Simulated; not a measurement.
# F6KRb2Tl, r2SCAN: a self-consistent calculation at fixed positions

Program: an electronic-structure code (development build), plane waves with its own PAW datasets. The cell is a slab in vacuum. It was generated, and needn't be a real material.

## Input

Lengths are in Å, energies in eV and positions fractional. Keys for the starting density, mixing and convergence are left out.

```yaml
crystal:
  lattice:
    - [6.904616, 0.0, 0.0]
    - [3.351831, 5.814344, 0.0]
    - [0.0, 0.0, 17.23075]
  atoms:
    - { symbol: F, position: [0.272942, 0.281822, 0.029029] }
    - { symbol: F, position: [0.922343, 0.477907, 0.199888] }
    - { symbol: F, position: [0.914918, 0.005752, 0.188876] }
    - { symbol: F, position: [0.274928, 0.78579, 0.032452] }
    - { symbol: F, position: [0.377172, 0.010809, 0.19616] }
    - { symbol: F, position: [0.813117, 0.280779, 0.051723] }
    - { symbol: K, position: [0.785579, 0.823592, 0.277199] }
    - { symbol: Rb, position: [0.470072, 0.442668, 0.223094] }
    - { symbol: Rb, position: [0.774243, 0.825956, 0.046771] }
    - { symbol: Tl, position: [0.067482, 0.152618, 0.128212] }
kpoints:
  mp_grid: { grid: [3, 3, 1], shift: [0.5, 0.0, 0.0] }
magnetization:
  spin_polarized: false
scf:
  occupations: { method: fermi_dirac, width: 0.1163 }
  lower_state_search: "off"
hamiltonian:
  pseudopotentials: { kind: paw }
  xc: r2scan
basis:
  ecutwfc: 500
```

## Result

- Free energy: -24419.2073 eV per cell, -2441.9207 eV per atom (its zero depends on the PAW datasets)
- Energy extrapolated to zero smearing: -24419.2014 eV per cell
- Valence electrons: 82
- k-points at the start of the run: 5
- Spin: not polarised

Electrons near each atom are the smooth valence density's integral over a sphere (radii in Å: F 0.96, K 1.40, Rb 1.40, Tl 1.40). The spheres may overlap, only waves up to 11 Å⁻¹ are summed, and the values aren't ionic charges.

| Atom | Electrons |
|---|---|
| F 1 | 6.59 |
| F 2 | 6.70 |
| F 3 | 6.75 |
| F 4 | 6.59 |
| F 5 | 6.68 |
| F 6 | 6.69 |
| K 7 | 7.86 |
| Rb 8 | 7.42 |
| Rb 9 | 7.42 |
| Tl 10 | 11.23 |

Long-wave Fourier components of the smooth valence density, as its integral over the cell times exp(-iG·r), in electrons:

| h k l | d, Å | Re | Im |
|---|---|---|---|
| 0 0 1 | 17.231 | 45.1 | -53.2 |
| 0 0 2 | 8.615 | -6.30 | -38.9 |
| 1 0 0 | 5.982 | 12.9 | 2.86 |
| 1 1 0 | 5.892 | -2.63 | -7.19 |
| 0 1 0 | 5.814 | 11.6 | -6.64 |
| 0 0 3 | 5.744 | -5.37 | -2.42 |
| 1 0 1 | 5.651 | 14.7 | -13.6 |
| 1 0 -1 | 5.651 | 3.12 | 4.36 |
| 1 1 1 | 5.575 | -2.34 | -5.75 |
| 1 1 -1 | 5.575 | 6.39 | -11.3 |
| 0 1 1 | 5.509 | 3.18 | -16.3 |
| 0 1 -1 | 5.509 | 10.8 | -0.36 |
| 1 0 2 | 4.914 | -3.17 | -20.5 |
| 1 0 -2 | 4.914 | 2.96 | 3.33 |

This state isn't known to be the ground state.
